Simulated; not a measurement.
# O2Si2La2, ωPBEh: a self-consistent calculation at fixed positions

Program: an electronic-structure code (development build), plane waves with its own PAW datasets. The cell is a known structure type with other elements put in, then strained and with its atoms displaced. It was generated, and needn't be a real material.

## Input

Lengths are in Å, energies in eV and positions fractional. Keys for the starting density, mixing and convergence are left out.

```yaml
crystal:
  lattice:
    - [2.036563, 3.307543, 0.008164]
    - [-2.089219, 3.337944, -0.141132]
    - [0.299007, -0.153752, 8.357961]
  atoms:
    - { symbol: O, position: [0.323608, 0.345881, 0.247387] }
    - { symbol: O, position: [0.687494, 0.657496, 0.751306] }
    - { symbol: Si, position: [0.332024, 0.349115, 0.75659] }
    - { symbol: Si, position: [0.658014, 0.675956, 0.248271] }
    - { symbol: La, position: [0.994024, 0.015226, 0.01193] }
    - { symbol: La, position: [0.984961, 0.999959, 0.494721] }
kpoints:
  mp_grid: { grid: [3, 3, 1], shift: [0, 0, 0] }
magnetization:
  spin_polarized: false
scf:
  occupations: { method: methfessel_paxton, width: 0.2762 }
hamiltonian:
  pseudopotentials: { kind: paw }
  xc: wpbeh
basis:
  ecutwfc: 420
```

## Result

The hybrid ran on the mesh above. Its free energy and density were then corrected to a 5×5×2 mesh, by adding the change that a PBE run showed between the two meshes.

- Free energy: -14908.1344 eV per cell, -2484.6891 eV per atom (its zero depends on the PAW datasets)
- Valence electrons: 42
- k-points at the start of the run: 5
- Spin: not polarised

Electrons near each atom are the smooth valence density's integral over a sphere (radii in Å: O 0.95, Si 1.40, La 1.40). The spheres may overlap, only waves up to 11 Å⁻¹ are summed, and the values aren't ionic charges.

| Atom | Electrons |
|---|---|
| O 1 | 5.52 |
| O 2 | 5.51 |
| Si 3 | 3.14 |
| Si 4 | 3.25 |
| La 5 | 8.19 |
| La 6 | 8.17 |

Long-wave Fourier components of the smooth valence density, as its integral over the cell times exp(-iG·r), in electrons:

| h k l | d, Å | Re | Im |
|---|---|---|---|
| 0 0 1 | 8.337 | 0.30 | -1.04 |
| 0 0 2 | 4.169 | -2.02 | -0.49 |
| 0 1 0 | 3.521 | 2.97 | -0.26 |
| 1 0 0 | 3.479 | 4.17 | 0.78 |
| 0 1 -1 | 3.342 | 5.23 | 0.12 |
| 1 1 0 | 3.321 | 2.86 | 0.45 |
| 1 0 1 | 3.258 | -6.16 | -0.48 |
| 1 0 -1 | 3.165 | 6.12 | -0.18 |
| 0 1 1 | 3.153 | -5.67 | -1.03 |
| 1 1 -1 | 3.126 | -5.66 | 0.15 |
| 1 1 1 | 3.046 | 5.59 | -1.27 |
| 0 1 -2 | 2.804 | 12.6 | -0.20 |
| 0 0 3 | 2.779 | -0.46 | -1.07 |
| 1 0 2 | 2.726 | 10.6 | 0.05 |

This state isn't known to be the ground state.
